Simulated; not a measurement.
# B4La2, r2SCAN: a self-consistent calculation at fixed positions

Program: an electronic-structure code (development build), plane waves with its own PAW datasets. The cell is a known structure type with other elements put in, then strained and with its atoms displaced. It was generated, and needn't be a real material.

## Input

Lengths are in Å, energies in eV and positions fractional. Keys for the starting density, mixing and convergence are left out.

```yaml
crystal:
  lattice:
    - [0.05915, 3.886175, 0.037893]
    - [3.692069, 0.05915, -0.069137]
    - [1.98664, 1.911809, -6.423809]
  atoms:
    - { symbol: B, position: [0.433821, 0.362661, 0.183734] }
    - { symbol: B, position: [0.203258, 0.724009, 0.649899] }
    - { symbol: B, position: [0.331378, 0.846469, 0.341084] }
    - { symbol: B, position: [0.594328, 0.552642, 0.819687] }
    - { symbol: La, position: [0.006605, 0.980721, 0.015955] }
    - { symbol: La, position: [0.771145, 0.251234, 0.497874] }
kpoints:
  mp_grid: { grid: [5, 5, 3], shift: [0.5, 0.5, 0.0] }
magnetization:
  spin_polarized: false
scf:
  occupations: { method: fermi_dirac, width: 0.0622 }
  lower_state_search: "off"
hamiltonian:
  pseudopotentials: { kind: paw }
  xc: r2scan
basis:
  ecutwfc: 500
```

## Result

- Free energy: -13154.9783 eV per cell, -2192.4964 eV per atom (its zero depends on the PAW datasets)
- Energy extrapolated to zero smearing: -13154.9573 eV per cell
- Valence electrons: 34
- k-points at the start of the run: 38
- Spin: not polarised

Electrons near each atom are the smooth valence density's integral over a sphere (radii in Å: B 1.15, La 1.40). The spheres may overlap, only waves up to 11 Å⁻¹ are summed, and the values aren't ionic charges.

| Atom | Electrons |
|---|---|
| B 1 | 2.63 |
| B 2 | 2.58 |
| B 3 | 2.74 |
| B 4 | 2.48 |
| La 5 | 8.30 |
| La 6 | 8.39 |

Long-wave Fourier components of the smooth valence density, as its integral over the cell times exp(-iG·r), in electrons:

| h k l | d, Å | Re | Im |
|---|---|---|---|
| 0 0 1 | 6.404 | -0.84 | -1.07 |
| 1 0 0 | 3.738 | 2.69 | 2.21 |
| 1 0 1 | 3.696 | 2.09 | -2.88 |
| 0 1 1 | 3.580 | 1.75 | 1.77 |
| 0 1 0 | 3.511 | 3.12 | -2.27 |
| 0 0 2 | 3.202 | 5.66 | -0.80 |
| 1 0 -1 | 2.902 | 3.46 | -2.97 |
| 1 0 2 | 2.845 | 4.44 | 2.60 |
| 0 1 2 | 2.843 | 3.90 | -3.73 |
| 0 1 -1 | 2.742 | 3.56 | 3.69 |
| 1 1 1 | 2.718 | 0.09 | 1.45 |
| 1 -1 0 | 2.633 | -0.20 | -1.21 |
| 1 1 2 | 2.514 | 6.93 | -0.74 |
| 1 1 0 | 2.491 | 7.62 | -0.47 |

This state isn't known to be the ground state.
